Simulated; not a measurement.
# Cd2H4Cs4, r2SCAN: a self-consistent calculation at fixed positions

Program: an electronic-structure code (development build), plane waves with its own PAW datasets. The cell is disordered. It was generated, and needn't be a real material.

## Input

Lengths are in Å, energies in eV and positions fractional. Keys for the starting density, mixing and convergence are left out.

```yaml
crystal:
  lattice:
    - [7.328941, 0.160849, -0.180888]
    - [-0.11858, 6.031698, 0.496842]
    - [-0.587347, 1.029751, 6.254784]
  atoms:
    - { symbol: Cd, position: [0.621781, 0.181322, 0.862851] }
    - { symbol: Cd, position: [0.380992, 0.442601, 0.325266] }
    - { symbol: H, position: [0.255129, 0.298179, 0.70381] }
    - { symbol: H, position: [0.359821, 0.454719, 0.996425] }
    - { symbol: H, position: [0.240672, 0.699217, 0.381534] }
    - { symbol: Cs, position: [0.806118, 0.455615, 0.221541] }
    - { symbol: Cs, position: [0.171364, 0.07549, 0.089193] }
    - { symbol: Cs, position: [0.584339, 0.862668, 0.511027] }
    - { symbol: H, position: [0.051205, 0.094057, 0.461795] }
    - { symbol: Cs, position: [0.080192, 0.670602, 0.722926] }
kpoints:
  mp_grid: { grid: [3, 3, 3], shift: [0.0, 0.5, 0.0] }
magnetization:
  spin_polarized: false
scf:
  occupations: { method: fermi_dirac }
  lower_state_search: "off"
hamiltonian:
  pseudopotentials: { kind: paw }
  xc: r2scan
basis:
  ecutwfc: 500
```

## Result

- Free energy: -39341.1151 eV per cell, -3934.1115 eV per atom (its zero depends on the PAW datasets)
- Energy extrapolated to zero smearing: -39341.0751 eV per cell
- Valence electrons: 80
- k-points at the start of the run: 14
- Spin: not polarised

Electrons near each atom are the smooth valence density's integral over a sphere (radii in Å: Cd 1.40, H 0.66, Cs 1.40). The spheres may overlap, only waves up to 11 Å⁻¹ are summed, and the values aren't ionic charges.

| Atom | Electrons |
|---|---|
| Cd 1 | 18.67 |
| Cd 2 | 18.76 |
| H 3 | 0.58 |
| H 4 | 0.60 |
| H 5 | 0.66 |
| Cs 6 | 6.71 |
| Cs 7 | 6.75 |
| Cs 8 | 6.71 |
| H 9 | 0.62 |
| Cs 10 | 6.72 |

Long-wave Fourier components of the smooth valence density, as its integral over the cell times exp(-iG·r), in electrons:

| h k l | d, Å | Re | Im |
|---|---|---|---|
| 1 0 0 | 7.283 | -20.6 | -2.40 |
| 0 0 1 | 6.132 | 1.44 | -5.27 |
| 0 1 0 | 5.869 | -9.18 | -17.8 |
| 1 0 -1 | 4.986 | 16.7 | 5.06 |
| 0 1 1 | 4.880 | 10.3 | 4.46 |
| 1 1 0 | 4.635 | 8.75 | 24.3 |
| 1 -1 0 | 4.507 | -2.30 | -3.39 |
| 1 0 1 | 4.443 | -11.4 | 10.5 |
| 1 -1 -1 | 4.189 | -18.6 | 12.9 |
| 1 1 1 | 3.931 | -6.62 | -3.41 |
| 0 1 -1 | 3.800 | 8.67 | -30.0 |
| 2 0 0 | 3.642 | -0.55 | -7.81 |
| 1 1 -1 | 3.502 | 11.8 | 4.63 |
| 2 0 -1 | 3.305 | -31.6 | -17.5 |

This state isn't known to be the ground state.
